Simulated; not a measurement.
# W2Fe2O8, r2SCAN: a self-consistent calculation at fixed positions

Program: an electronic-structure code (development build), plane waves with its own PAW datasets. The cell matches entry 9000224 of the Crystallography Open Database, at 0.997 times its volume per atom.

## Input

Lengths are in Å, energies in eV and positions fractional. Keys for the starting density, mixing and convergence are left out.

```yaml
crystal:
  lattice:
    - [4.74567802, 0.0, 0.0]
    - [0.0, 5.71479543, 0.0]
    - [-0.01473658, 0.0, 4.96545787]
  atoms:
    - { symbol: W, position: [0.0, 0.1808, 0.25] }
    - { symbol: W, position: [0.0, 0.8192, 0.75] }
    - { symbol: Fe, position: [0.5, 0.3215, 0.75] }
    - { symbol: Fe, position: [0.5, 0.6785, 0.25] }
    - { symbol: O, position: [0.2158, 0.1068, 0.5833] }
    - { symbol: O, position: [0.7842, 0.1068, 0.9167] }
    - { symbol: O, position: [0.7842, 0.8932, 0.4167] }
    - { symbol: O, position: [0.2158, 0.8932, 0.0833] }
    - { symbol: O, position: [0.2623, 0.385, 0.0912] }
    - { symbol: O, position: [0.7377, 0.385, 0.4088] }
    - { symbol: O, position: [0.7377, 0.615, 0.9088] }
    - { symbol: O, position: [0.2623, 0.615, 0.5912] }
kpoints:
  mp_grid: { grid: [4, 3, 4], shift: [0.5, 0.5, 0.5] }
magnetization:
  spin_polarized: false
scf:
  occupations: { method: fermi_dirac, width: 0.01 }
  lower_state_search: "off"
hamiltonian:
  pseudopotentials: { kind: paw }
  xc: r2scan
basis:
  ecutwfc: 500
```

## Result

- Free energy: -34314.8278 eV per cell, -2859.5690 eV per atom (its zero depends on the PAW datasets)
- Energy extrapolated to zero smearing: -34314.8278 eV per cell
- Valence electrons: 108
- k-points at the start of the run: 16
- Spin: not polarised

Electrons near each atom are the smooth valence density's integral over a sphere (radii in Å: W 1.40, Fe 1.40, O 0.95). The spheres may overlap, only waves up to 11 Å⁻¹ are summed, and the values aren't ionic charges.

| Atom | Electrons |
|---|---|
| W 1 | 12.96 |
| W 2 | 12.96 |
| Fe 3 | 15.68 |
| Fe 4 | 15.68 |
| O 5 | 5.77 |
| O 6 | 5.77 |
| O 7 | 5.77 |
| O 8 | 5.77 |
| O 9 | 5.72 |
| O 10 | 5.72 |
| O 11 | 5.72 |
| O 12 | 5.72 |

Long-wave Fourier components of the smooth valence density, as the integral over the cell of the density times exp(-iG·r), in electrons:

| h k l | d, Å | Re | Im |
|---|---|---|---|
| 0 1 0 | 5.715 | -2.21 | 0.00 |
| 1 0 0 | 4.746 | -3.97 | 0.00 |
| 0 1 1 | 3.748 | 5.94 | 0.00 |
| 0 1 -1 | 3.748 | -5.94 | 0.00 |
| 1 1 0 | 3.651 | 22.3 | 0.00 |
| 1 -1 0 | 3.651 | 22.3 | 0.00 |
| 1 1 -1 | 2.945 | 30.6 | 0.00 |
| 1 -1 -1 | 2.945 | -30.6 | 0.00 |
| 1 1 1 | 2.938 | -31.5 | 0.00 |
| 1 -1 1 | 2.938 | 31.5 | 0.00 |
| 0 2 0 | 2.857 | -16.4 | 0.00 |
| 0 0 2 | 2.483 | -17.3 | 0.00 |
| 0 2 1 | 2.477 | -8.53 | 0.00 |
| 0 2 -1 | 2.477 | 8.53 | 0.00 |

This state isn't known to be the ground state. Spin polarisation was switched off, and a magnetic state may lie much lower.
